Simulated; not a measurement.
# YRbSe2, a composed functional: a self-consistent calculation at fixed positions

Program: an electronic-structure code (development build), plane waves with its own PAW datasets. The cell is a known structure type with other elements put in, at an estimated volume. It was generated, and needn't be a real material.

## Input

Lengths are in Å, energies in eV and positions fractional. Keys for the starting density, mixing and convergence are left out.

```yaml
crystal:
  lattice:
    - [4.121046, 0.0, 0.0]
    - [-2.060523, 3.568938, 0.0]
    - [-2.060523, 1.189646, 7.753098]
  atoms:
    - { symbol: "Y", position: [0.5, 0.5, 0.5] }
    - { symbol: Rb, position: [0.0, 0.0, 0.0] }
    - { symbol: Se, position: [0.2309, 0.7691, 0.6927] }
    - { symbol: Se, position: [0.7691, 0.2309, 0.3073] }
kpoints:
  mp_grid: { grid: [5, 5, 3], shift: [0.0, 0.0, 0.5] }
magnetization:
  spin_polarized: false
scf:
  occupations: { method: fermi_dirac }
  lower_state_search: "off"
hamiltonian:
  pseudopotentials: { kind: paw }
  xc: { exchange: r2scan, correlation: pbesol }
basis:
  ecutwfc: 500
```

## Result

- Free energy: -18127.8151 eV per cell, -4531.9538 eV per atom (its zero depends on the PAW datasets)
- Energy extrapolated to zero smearing: -18127.8151 eV per cell
- Valence electrons: 52
- k-points at the start of the run: 24
- Spin: not polarised

Electrons near each atom are the smooth valence density's integral over a sphere (radii in Å: Y 1.40, Rb 1.40, Se 1.40). The spheres may overlap, only waves up to 11 Å⁻¹ are summed, and the values aren't ionic charges.

| Atom | Electrons |
|---|---|
| Y 1 | 8.79 |
| Rb 2 | 7.52 |
| Se 3 | 15.25 |
| Se 4 | 15.25 |

Long-wave Fourier components of the smooth valence density, as its integral over the cell times exp(-iG·r), in electrons:

| h k l | d, Å | Re | Im |
|---|---|---|---|
| 0 0 1 | 7.753 | -12.4 | 0.00 |
| 0 0 2 | 3.877 | -7.04 | 0.00 |
| 1 0 0 | 3.528 | 1.82 | 0.00 |
| 1 -1 -1 | 3.528 | 1.82 | 0.00 |
| 0 1 0 | 3.528 | 1.82 | 0.00 |
| 0 1 1 | 3.412 | -12.3 | 0.00 |
| 1 0 -1 | 3.412 | -12.3 | 0.00 |
| 1 -1 0 | 3.412 | -12.3 | 0.00 |
| 0 1 -1 | 3.042 | 29.2 | 0.00 |
| 1 0 1 | 3.042 | 29.2 | 0.00 |
| 1 -1 -2 | 3.042 | 29.2 | 0.00 |
| 0 1 2 | 2.832 | 10.9 | 0.00 |
| 1 0 -2 | 2.832 | 10.9 | 0.00 |
| 1 -1 1 | 2.832 | 10.9 | 0.00 |

This state isn't known to be the ground state.
